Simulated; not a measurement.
# Co4Cr4Sb4, r2SCAN: a self-consistent calculation at fixed positions

Program: an electronic-structure code (development build), plane waves with its own PAW datasets. The cell is a known structure type with other elements put in, then strained and with its atoms displaced. It was generated, and needn't be a real material.

## Input

Lengths are in Å, energies in eV and positions fractional. Keys for the starting density, mixing and convergence are left out.

```yaml
crystal:
  lattice:
    - [6.392494, 0.017916, -0.001381]
    - [0.010962, 3.875978, -0.021551]
    - [-0.001576, -0.040203, 7.407972]
  atoms:
    - { symbol: Co, position: [0.116987, 0.262631, 0.572901] }
    - { symbol: Co, position: [0.312947, 0.725403, 0.101078] }
    - { symbol: Co, position: [0.658172, 0.301304, 0.940297] }
    - { symbol: Co, position: [0.905187, 0.748979, 0.4594] }
    - { symbol: Cr, position: [0.05958, 0.182864, 0.175615] }
    - { symbol: Cr, position: [0.484181, 0.774764, 0.705928] }
    - { symbol: Cr, position: [0.52312, 0.199254, 0.313593] }
    - { symbol: Cr, position: [0.950291, 0.755215, 0.812316] }
    - { symbol: Sb, position: [0.767951, 0.259871, 0.57831] }
    - { symbol: Sb, position: [0.741759, 0.796458, 0.10693] }
    - { symbol: Sb, position: [0.245331, 0.202937, 0.876186] }
    - { symbol: Sb, position: [0.227641, 0.744249, 0.375046] }
kpoints:
  mp_grid: { grid: [3, 5, 3], shift: [0.0, 0.5, 0.0] }
magnetization:
  spin_polarized: false
scf:
  occupations: { method: fermi_dirac }
  lower_state_search: "off"
hamiltonian:
  pseudopotentials: { kind: paw }
  xc: r2scan
basis:
  ecutwfc: 500
```

## Result

- Free energy: -60042.8736 eV per cell, -5003.5728 eV per atom (its zero depends on the PAW datasets)
- Energy extrapolated to zero smearing: -60042.5391 eV per cell
- Valence electrons: 184
- k-points at the start of the run: 23
- Spin: not polarised

Electrons near each atom are the smooth valence density's integral over a sphere (radii in Å: Co 1.39, Cr 1.40, Sb 1.40). The spheres may overlap, only waves up to 11 Å⁻¹ are summed, and the values aren't ionic charges.

| Atom | Electrons |
|---|---|
| Co 1 | 17.28 |
| Co 2 | 17.25 |
| Co 3 | 16.92 |
| Co 4 | 17.56 |
| Cr 5 | 13.50 |
| Cr 6 | 13.11 |
| Cr 7 | 13.29 |
| Cr 8 | 13.31 |
| Sb 9 | 13.73 |
| Sb 10 | 13.51 |
| Sb 11 | 13.53 |
| Sb 12 | 14.01 |

Long-wave Fourier components of the smooth valence density, as its integral over the cell times exp(-iG·r), in electrons:

| h k l | d, Å | Re | Im |
|---|---|---|---|
| 0 0 1 | 7.408 | -1.14 | -1.76 |
| 1 0 0 | 6.392 | 11.9 | -3.21 |
| 1 0 -1 | 4.840 | -11.0 | -3.10 |
| 1 0 1 | 4.839 | -29.0 | 1.65 |
| 0 1 0 | 3.876 | 7.24 | 2.00 |
| 0 0 2 | 3.704 | 12.9 | -5.13 |
| 0 1 -1 | 3.450 | -9.00 | 6.38 |
| 0 1 1 | 3.419 | 10.5 | -4.58 |
| 1 1 0 | 3.322 | 4.45 | 0.75 |
| 1 -1 0 | 3.306 | -1.39 | -5.54 |
| 1 0 -2 | 3.205 | 13.0 | 16.5 |
| 1 0 2 | 3.204 | 11.5 | 8.65 |
| 2 0 0 | 3.196 | -11.0 | -7.41 |
| 1 1 -1 | 3.042 | 0.23 | 5.84 |

This state isn't known to be the ground state.
